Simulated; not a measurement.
# Rh4Ho2, PBE +U: a self-consistent calculation at fixed positions

Program: an electronic-structure code (development build), plane waves with its own PAW datasets. The cell is a known structure type with other elements put in, at an estimated volume. It was generated, and needn't be a real material.

## Input

Lengths are in Å, energies in eV and positions fractional. Keys for the starting density, mixing and convergence are left out.

```yaml
crystal:
  lattice:
    - [0.0, 3.77635, 3.77635]
    - [3.77635, 0.0, 3.77635]
    - [3.77635, 3.77635, 0.0]
  atoms:
    - { symbol: Rh, position: [0.625, 0.625, 0.625] }
    - { symbol: Rh, position: [0.125, 0.625, 0.625] }
    - { symbol: Rh, position: [0.625, 0.625, 0.125] }
    - { symbol: Rh, position: [0.625, 0.125, 0.625] }
    - { symbol: Ho, position: [0.0, 0.0, 0.0] }
    - { symbol: Ho, position: [0.25, 0.25, 0.25] }
kpoints:
  mp_grid: { grid: [4, 4, 4], shift: [0.0, 0.0, 0.0] }
magnetization:
  spin_polarized: false
scf:
  occupations: { method: fermi_dirac, width: 0.085 }
hamiltonian:
  pseudopotentials: { kind: paw }
  xc: pbe
  hubbard:
    projectors: all-electron-ortho-atomic
    sites: [{ species: Ho, l: f, u_eff: 2.31 }]
basis:
  ecutwfc: 420
```

## Result

- Free energy: -48245.6022 eV per cell, -8040.9337 eV per atom (its zero depends on the PAW datasets)
- Energy extrapolated to zero smearing: -48245.4496 eV per cell
- Valence electrons: 110
- k-points at the start of the run: 36 (the crystal's symmetry wasn't imposed)
- Spin: not polarised

Electrons near each atom are the smooth valence density's integral over a sphere (radii in Å: Rh 1.40, Ho 1.40). The spheres may overlap, only waves up to 11 Å⁻¹ are summed, and the values aren't ionic charges.

| Atom | Electrons |
|---|---|
| Rh 1 | 16.36 |
| Rh 2 | 16.36 |
| Rh 3 | 16.36 |
| Rh 4 | 16.36 |
| Ho 5 | 18.99 |
| Ho 6 | 18.99 |

Eigenvalues of the Hubbard occupation matrices (for one spin):

- Ho 5 4f: 0.05 0.25 0.99 0.99 0.99 1.00 1.00
- Ho 6 4f: 0.05 0.25 0.99 0.99 0.99 1.00 1.00

Long-wave Fourier components of the smooth valence density, as its integral over the cell times exp(-iG·r), in electrons:

| h k l | d, Å | Re | Im |
|---|---|---|---|
| 0 1 0 | 4.361 | -2.54 | 2.54 |
| 1 0 0 | 4.361 | -2.54 | 2.54 |
| 0 0 1 | 4.361 | -2.54 | 2.54 |
| 1 1 1 | 4.361 | -2.54 | -2.54 |
| 1 -1 0 | 2.670 | 24.7 | 0.00 |
| 0 1 -1 | 2.670 | 24.7 | 0.00 |
| 1 0 -1 | 2.670 | 24.8 | 0.00 |
| 1 2 1 | 2.670 | 24.8 | 0.00 |
| 2 1 1 | 2.670 | 24.7 | 0.00 |
| 1 1 2 | 2.670 | 24.7 | 0.00 |
| 1 2 0 | 2.277 | 22.2 | 22.2 |
| 2 1 0 | 2.277 | 22.2 | 22.2 |
| 0 2 1 | 2.277 | 22.2 | 22.2 |
| 1 1 -1 | 2.277 | 22.2 | -22.2 |

This state isn't known to be the ground state.
